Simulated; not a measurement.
# Cl8Li4Ag2, a composed functional: a self-consistent calculation at fixed positions

Program: an electronic-structure code (development build), plane waves with its own PAW datasets. The cell is a known structure type with other elements put in, then strained and with its atoms displaced. It was generated, and needn't be a real material.

## Input

Lengths are in Å, energies in eV and positions fractional. Keys for the starting density, mixing and convergence are left out.

```yaml
crystal:
  lattice:
    - [-0.017946, 5.516601, 5.258838]
    - [5.365984, 0.019163, 5.22173]
    - [5.393968, 5.507476, -0.008821]
  atoms:
    - { symbol: Cl, position: [0.248835, 0.275829, 0.229112] }
    - { symbol: Cl, position: [0.264396, 0.714471, 0.761205] }
    - { symbol: Cl, position: [0.261456, 0.283393, 0.712715] }
    - { symbol: Cl, position: [0.726668, 0.30003, 0.744421] }
    - { symbol: Cl, position: [0.744201, 0.275286, 0.229927] }
    - { symbol: Cl, position: [0.748246, 0.733987, 0.790533] }
    - { symbol: Cl, position: [0.276957, 0.740507, 0.219794] }
    - { symbol: Cl, position: [0.735342, 0.736358, 0.272618] }
    - { symbol: Li, position: [0.506959, 0.502536, 0.495814] }
    - { symbol: Li, position: [0.004905, 0.469129, 0.510697] }
    - { symbol: Li, position: [0.499926, 0.526236, 0.982617] }
    - { symbol: Li, position: [0.496072, 0.014444, 0.479402] }
    - { symbol: Ag, position: [0.105819, 0.10458, 0.138477] }
    - { symbol: Ag, position: [0.887713, 0.881853, 0.872563] }
kpoints:
  mp_grid: { grid: [3, 3, 3], shift: [0.5, 0.0, 0.5] }
magnetization:
  spin_polarized: false
scf:
  occupations: { method: fermi_dirac }
  lower_state_search: "off"
hamiltonian:
  pseudopotentials: { kind: paw }
  xc: { exchange: rpw86, correlation: vwn5 }
basis:
  ecutwfc: 420
```

## Result

- Free energy: -25139.6496 eV per cell, -1795.6893 eV per atom (its zero depends on the PAW datasets)
- Energy extrapolated to zero smearing: -25139.4540 eV per cell
- Valence electrons: 106
- k-points at the start of the run: 14
- Spin: not polarised

Electrons near each atom are the smooth valence density's integral over a sphere (radii in Å: Cl 1.28, Li 1.40, Ag 1.40). The spheres may overlap, only waves up to 11 Å⁻¹ are summed, and the values aren't ionic charges.

| Atom | Electrons |
|---|---|
| Cl 1 | 6.21 |
| Cl 2 | 6.25 |
| Cl 3 | 6.22 |
| Cl 4 | 6.24 |
| Cl 5 | 6.28 |
| Cl 6 | 6.26 |
| Cl 7 | 6.28 |
| Cl 8 | 6.23 |
| Li 9 | 2.65 |
| Li 10 | 2.55 |
| Li 11 | 2.72 |
| Li 12 | 2.38 |
| Ag 13 | 18.08 |
| Ag 14 | 18.03 |

Long-wave Fourier components of the smooth valence density, as its integral over the cell times exp(-iG·r), in electrons:

| h k l | d, Å | Re | Im |
|---|---|---|---|
| 1 0 0 | 6.233 | 17.7 | 0.52 |
| 0 0 1 | 6.218 | 20.0 | -0.81 |
| 1 1 1 | 6.204 | -15.9 | -0.18 |
| 0 1 0 | 6.174 | 13.1 | 1.15 |
| 1 0 1 | 5.502 | 1.73 | 0.35 |
| 0 1 1 | 5.389 | 0.95 | 0.39 |
| 1 1 0 | 5.245 | 6.19 | -1.06 |
| 1 1 2 | 3.854 | -28.9 | -2.47 |
| 1 -1 0 | 3.846 | 29.8 | 0.41 |
| 2 1 1 | 3.806 | -27.9 | -1.80 |
| 0 1 -1 | 3.786 | 28.4 | 7.14 |
| 1 0 -1 | 3.775 | 28.1 | 1.73 |
| 1 2 1 | 3.742 | -27.8 | -4.68 |
| 2 0 1 | 3.303 | -20.8 | 0.41 |

This state isn't known to be the ground state.
